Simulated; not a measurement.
# K4Ag2As2, r2SCAN: a self-consistent calculation at fixed positions

Program: an electronic-structure code (development build), plane waves with its own PAW datasets. The cell matches entry 7209309 of the Crystallography Open Database, at 1.039 times its volume per atom.

## Input

Lengths are in Å, energies in eV and positions fractional. Keys for the starting density, mixing and convergence are left out.

```yaml
crystal:
  lattice:
    - [5.074092, 4.01066, 0.0]
    - [5.074092, -4.01066, 0.0]
    - [0.0, 0.0, -6.097013]
  atoms:
    - { symbol: K, position: [0.6873, 0.9699, 0.753] }
    - { symbol: K, position: [0.3127, 0.0301, 0.253] }
    - { symbol: K, position: [0.9699, 0.6873, 0.247] }
    - { symbol: K, position: [0.0301, 0.3127, 0.747] }
    - { symbol: Ag, position: [0.4982, 0.4982, 0.0] }
    - { symbol: Ag, position: [0.5018, 0.5018, 0.5] }
    - { symbol: As, position: [0.2419, 0.7581, 0.75] }
    - { symbol: As, position: [0.7581, 0.2419, 0.25] }
kpoints:
  mp_grid: { grid: [3, 3, 3], shift: [0.5, 0.5, 0.0] }
magnetization:
  spin_polarized: false
scf:
  occupations: { method: fermi_dirac }
  lower_state_search: "off"
hamiltonian:
  pseudopotentials: { kind: paw }
  xc: r2scan
basis:
  ecutwfc: 500
```

## Result

- Free energy: -31110.9238 eV per cell, -3888.8655 eV per atom (its zero depends on the PAW datasets)
- Energy extrapolated to zero smearing: -31110.9237 eV per cell
- Valence electrons: 104
- k-points at the start of the run: 8
- Spin: not polarised

Electrons near each atom are the smooth valence density's integral over a sphere (radii in Å: K 1.40, Ag 1.40, As 1.40). The spheres may overlap, only waves up to 11 Å⁻¹ are summed, and the values aren't ionic charges.

| Atom | Electrons |
|---|---|
| K 1 | 7.83 |
| K 2 | 7.83 |
| K 3 | 7.83 |
| K 4 | 7.83 |
| Ag 5 | 18.08 |
| Ag 6 | 18.08 |
| As 7 | 14.05 |
| As 8 | 14.05 |

Long-wave Fourier components of the smooth valence density, as the integral over the cell of the density times exp(-iG·r), in electrons:

| h k l | d, Å | Re | Im |
|---|---|---|---|
| 0 1 0 | 6.293 | -23.9 | 0.00 |
| 1 0 0 | 6.293 | -23.9 | 0.00 |
| 1 1 0 | 5.074 | 43.4 | 0.00 |
| 0 1 1 | 4.379 | -15.2 | -0.08 |
| 0 1 -1 | 4.379 | 15.2 | -0.08 |
| 1 0 1 | 4.379 | 15.2 | -0.08 |
| 1 0 -1 | 4.379 | -15.2 | -0.08 |
| 1 -1 0 | 4.011 | 0.91 | 0.00 |
| 1 1 1 | 3.900 | 0.00 | 1.05 |
| 1 1 -1 | 3.900 | 0.00 | 1.05 |
| 1 -1 1 | 3.351 | -19.3 | 0.00 |
| 1 -1 -1 | 3.351 | 19.3 | 0.00 |
| 0 2 0 | 3.147 | 7.87 | 0.00 |
| 2 0 0 | 3.147 | 7.87 | 0.00 |

This state isn't known to be the ground state.
